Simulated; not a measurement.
# K2HgSe2O6, a composed functional: a self-consistent calculation at fixed positions

Program: an electronic-structure code (development build), plane waves with its own PAW datasets. The cell is a known structure type with other elements put in, then strained and with its atoms displaced. It was generated, and needn't be a real material.

## Input

Lengths are in Å, energies in eV and positions fractional. Keys for the starting density, mixing and convergence are left out.

```yaml
crystal:
  lattice:
    - [5.842649, 0.019394, -0.021399]
    - [-2.904529, 5.066707, 0.012913]
    - [-0.03492, -3.381433, 6.48037]
  atoms:
    - { symbol: K, position: [0.797928, 0.602842, 0.413742] }
    - { symbol: K, position: [0.194746, 0.390258, 0.587226] }
    - { symbol: Hg, position: [0.001032, 0.007302, 0.009537] }
    - { symbol: Se, position: [0.614177, 0.252158, 0.868714] }
    - { symbol: Se, position: [0.375942, 0.750745, 0.133304] }
    - { symbol: O, position: [0.755463, 0.015248, 0.762422] }
    - { symbol: O, position: [0.758665, 0.494008, 0.768914] }
    - { symbol: O, position: [0.2639, 0.017491, 0.757036] }
    - { symbol: O, position: [0.256716, 0.982705, 0.243485] }
    - { symbol: O, position: [0.725878, 0.981927, 0.238345] }
    - { symbol: O, position: [0.252046, 0.51748, 0.233229] }
kpoints:
  mp_grid: { grid: [4, 4, 3], shift: [0.0, 0.5, 0.0] }
magnetization:
  spin_polarized: false
scf:
  occupations: { method: gaussian, width: 0.1159 }
  lower_state_search: "off"
hamiltonian:
  pseudopotentials: { kind: paw }
  xc:
    exchange: { pbe: { weight: 1.0, kappa: 1.119, mu: 0.1717 } }
    correlation: { pbe: { weight: 1.0, beta: 0.0836 } }
basis:
  ecutwfc: 420
```

## Result

- Free energy: -31042.1050 eV per cell, -2822.0095 eV per atom (its zero depends on the PAW datasets)
- Energy extrapolated to zero smearing: -31042.1050 eV per cell
- Valence electrons: 106
- k-points at the start of the run: 24
- Spin: not polarised

Electrons near each atom are the smooth valence density's integral over a sphere (radii in Å: K 1.40, Hg 1.40, Se 1.40, O 0.95). The spheres may overlap, only waves up to 11 Å⁻¹ are summed, and the values aren't ionic charges.

| Atom | Electrons |
|---|---|
| K 1 | 7.81 |
| K 2 | 7.81 |
| Hg 3 | 18.46 |
| Se 4 | 16.29 |
| Se 5 | 16.78 |
| O 6 | 5.58 |
| O 7 | 5.71 |
| O 8 | 5.66 |
| O 9 | 5.68 |
| O 10 | 5.69 |
| O 11 | 5.77 |

Long-wave Fourier components of the smooth valence density, as its integral over the cell times exp(-iG·r), in electrons:

| h k l | d, Å | Re | Im |
|---|---|---|---|
| 0 0 1 | 6.482 | 26.6 | -1.14 |
| 0 1 -1 | 4.911 | -1.55 | 0.46 |
| 1 0 0 | 4.907 | 0.22 | -0.64 |
| 1 -1 0 | 4.895 | 0.78 | 0.01 |
| 1 0 -1 | 4.512 | 16.6 | -0.11 |
| 0 1 0 | 4.502 | 15.9 | -0.48 |
| 1 -1 1 | 4.469 | 18.1 | 0.88 |
| 1 -1 -1 | 3.514 | -16.7 | -0.16 |
| 0 1 -2 | 3.509 | -17.1 | 0.66 |
| 1 0 1 | 3.501 | -16.4 | -0.07 |
| 0 0 2 | 3.241 | -11.4 | -1.38 |
| 1 0 -2 | 3.096 | 41.8 | 2.39 |
| 0 1 1 | 3.088 | 41.3 | -1.39 |
| 1 -1 2 | 3.071 | 43.7 | -0.58 |

This state isn't known to be the ground state.
